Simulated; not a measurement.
# KMgBr3, r2SCAN: a self-consistent calculation at fixed positions

Program: an electronic-structure code (development build), plane waves with its own PAW datasets. The cell is a known structure type with other elements put in, at an estimated volume, with no exact symmetry. It was generated, and needn't be a real material.

## Input

Lengths are in Å, energies in eV and positions fractional. Keys for the starting density, mixing and convergence are left out.

```yaml
crystal:
  lattice:
    - [4.83883131, 0.0227334, -0.00167376]
    - [0.0227334, 4.77423298, 0.01817196]
    - [-0.00167376, 0.01817196, 4.7749731]
  atoms:
    - { symbol: K, position: [0.508485, 0.523451, 0.494242] }
    - { symbol: Mg, position: [0.008572, 0.004609, 0.981059] }
    - { symbol: Br, position: [0.492865, 0.988093, 0.99269] }
    - { symbol: Br, position: [0.981993, 0.503602, 0.993021] }
    - { symbol: Br, position: [0.995775, 0.99699, 0.483404] }
kpoints:
  mp_grid: { grid: [4, 4, 4], shift: [0.0, 0.5, 0.5] }
magnetization:
  spin_polarized: false
scf:
  occupations: { method: cold, width: 0.0759 }
  lower_state_search: "off"
hamiltonian:
  pseudopotentials: { kind: paw }
  xc: r2scan
basis:
  ecutwfc: 500
```

## Result

- Free energy: -11854.7429 eV per cell, -2370.9486 eV per atom (its zero depends on the PAW datasets)
- Energy extrapolated to zero smearing: -11854.7429 eV per cell
- Valence electrons: 40
- k-points at the start of the run: 32
- Spin: not polarised

Electrons near each atom are the smooth valence density's integral over a sphere (radii in Å: K 1.40, Mg 1.40, Br 1.40). The spheres may overlap, only waves up to 11 Å⁻¹ are summed, and the values aren't ionic charges.

| Atom | Electrons |
|---|---|
| K 1 | 7.83 |
| Mg 2 | 9.65 |
| Br 3 | 6.33 |
| Br 4 | 6.34 |
| Br 5 | 6.34 |

Long-wave Fourier components of the smooth valence density, as its integral over the cell times exp(-iG·r), in electrons:

| h k l | d, Å | Re | Im |
|---|---|---|---|
| 1 0 0 | 4.839 | 6.53 | 0.39 |
| 0 0 1 | 4.775 | 6.49 | 0.68 |
| 0 1 0 | 4.774 | 6.58 | 1.35 |
| 1 1 0 | 3.414 | 9.31 | -2.35 |
| 1 0 -1 | 3.400 | 9.26 | -1.28 |
| 1 0 1 | 3.397 | 9.38 | 0.14 |
| 0 1 1 | 3.389 | 9.32 | -0.04 |
| 1 -1 0 | 3.382 | 9.39 | -0.02 |
| 0 1 -1 | 3.363 | 9.22 | -1.48 |
| 1 1 1 | 2.784 | -5.26 | -0.13 |
| 1 1 -1 | 2.771 | -5.31 | -0.44 |
| 1 -1 -1 | 2.768 | -5.33 | -1.06 |
| 1 -1 1 | 2.752 | -5.12 | -0.73 |
| 2 0 0 | 2.419 | 15.5 | -0.47 |

This state isn't known to be the ground state.
